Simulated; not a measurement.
# O4C4H2Li2, PBE: a self-consistent calculation at fixed positions

Program: an electronic-structure code (development build), plane waves with its own PAW datasets. The cell is disordered. It was generated, and needn't be a real material.

## Input

Lengths are in Å, energies in eV and positions fractional. Keys for the starting density, mixing and convergence are left out.

```yaml
crystal:
  lattice:
    - [5.319345, 0.701614, 0.316745]
    - [0.722748, 4.744126, -0.947864]
    - [0.340812, 0.074491, 5.00685]
  atoms:
    - { symbol: O, position: [0.751106, 0.91885, 0.329825] }
    - { symbol: O, position: [0.058324, 0.02663, 0.432077] }
    - { symbol: O, position: [0.084789, 0.599463, 0.178094] }
    - { symbol: O, position: [0.78083, 0.64879, 0.982634] }
    - { symbol: C, position: [0.431695, 0.776693, 0.258238] }
    - { symbol: C, position: [0.684083, 0.663377, 0.600657] }
    - { symbol: C, position: [0.517351, 0.417413, 0.916002] }
    - { symbol: C, position: [0.604544, 0.344424, 0.305991] }
    - { symbol: H, position: [0.409663, 0.827214, 0.8765] }
    - { symbol: H, position: [0.544534, 0.149382, 0.61421] }
    - { symbol: Li, position: [0.167719, 0.467899, 0.618688] }
    - { symbol: Li, position: [0.994154, 0.069389, 0.933812] }
kpoints:
  mp_grid: { grid: [4, 4, 4], shift: [0.5, 0.5, 0.5] }
magnetization:
  spin_polarized: false
scf:
  occupations: { method: fermi_dirac }
  lower_state_search: "off"
hamiltonian:
  pseudopotentials: { kind: paw }
  xc: pbe
basis:
  ecutwfc: 420
```

## Result

- Free energy: -3682.5038 eV per cell, -306.8753 eV per atom (its zero depends on the PAW datasets)
- Energy extrapolated to zero smearing: -3682.3973 eV per cell
- Valence electrons: 48
- k-points at the start of the run: 32
- Spin: not polarised

Electrons near each atom are the smooth valence density's integral over a sphere (radii in Å: O 0.95, C 1.06, H 0.66, Li 1.40). The spheres may overlap, only waves up to 11 Å⁻¹ are summed, and the values aren't ionic charges.

| Atom | Electrons |
|---|---|
| O 1 | 5.30 |
| O 2 | 5.32 |
| O 3 | 5.27 |
| O 4 | 5.35 |
| C 5 | 3.06 |
| C 6 | 3.06 |
| C 7 | 3.10 |
| C 8 | 3.11 |
| H 9 | 0.49 |
| H 10 | 0.47 |
| Li 11 | 2.49 |
| Li 12 | 2.38 |

Long-wave Fourier components of the smooth valence density, as its integral over the cell times exp(-iG·r), in electrons:

| h k l | d, Å | Re | Im |
|---|---|---|---|
| 1 0 0 | 5.102 | 2.92 | 7.62 |
| 0 0 1 | 4.865 | -0.53 | -10.2 |
| 0 1 0 | 4.615 | -2.45 | 9.06 |
| 1 1 0 | 4.056 | 0.13 | 1.95 |
| 1 0 1 | 3.890 | -0.04 | -0.94 |
| 0 1 -1 | 3.770 | -12.5 | 6.38 |
| 1 0 -1 | 3.240 | -1.58 | 4.30 |
| 1 1 -1 | 3.182 | -7.50 | 0.95 |
| 1 1 1 | 3.053 | 2.19 | -1.26 |
| 0 1 1 | 3.042 | -3.74 | -0.47 |
| 1 -1 0 | 3.016 | 7.52 | -0.13 |
| 1 -1 1 | 2.901 | -0.28 | -0.95 |
| 2 1 0 | 2.570 | -0.38 | -2.93 |
| 2 0 0 | 2.551 | 1.04 | -7.54 |

This state isn't known to be the ground state.
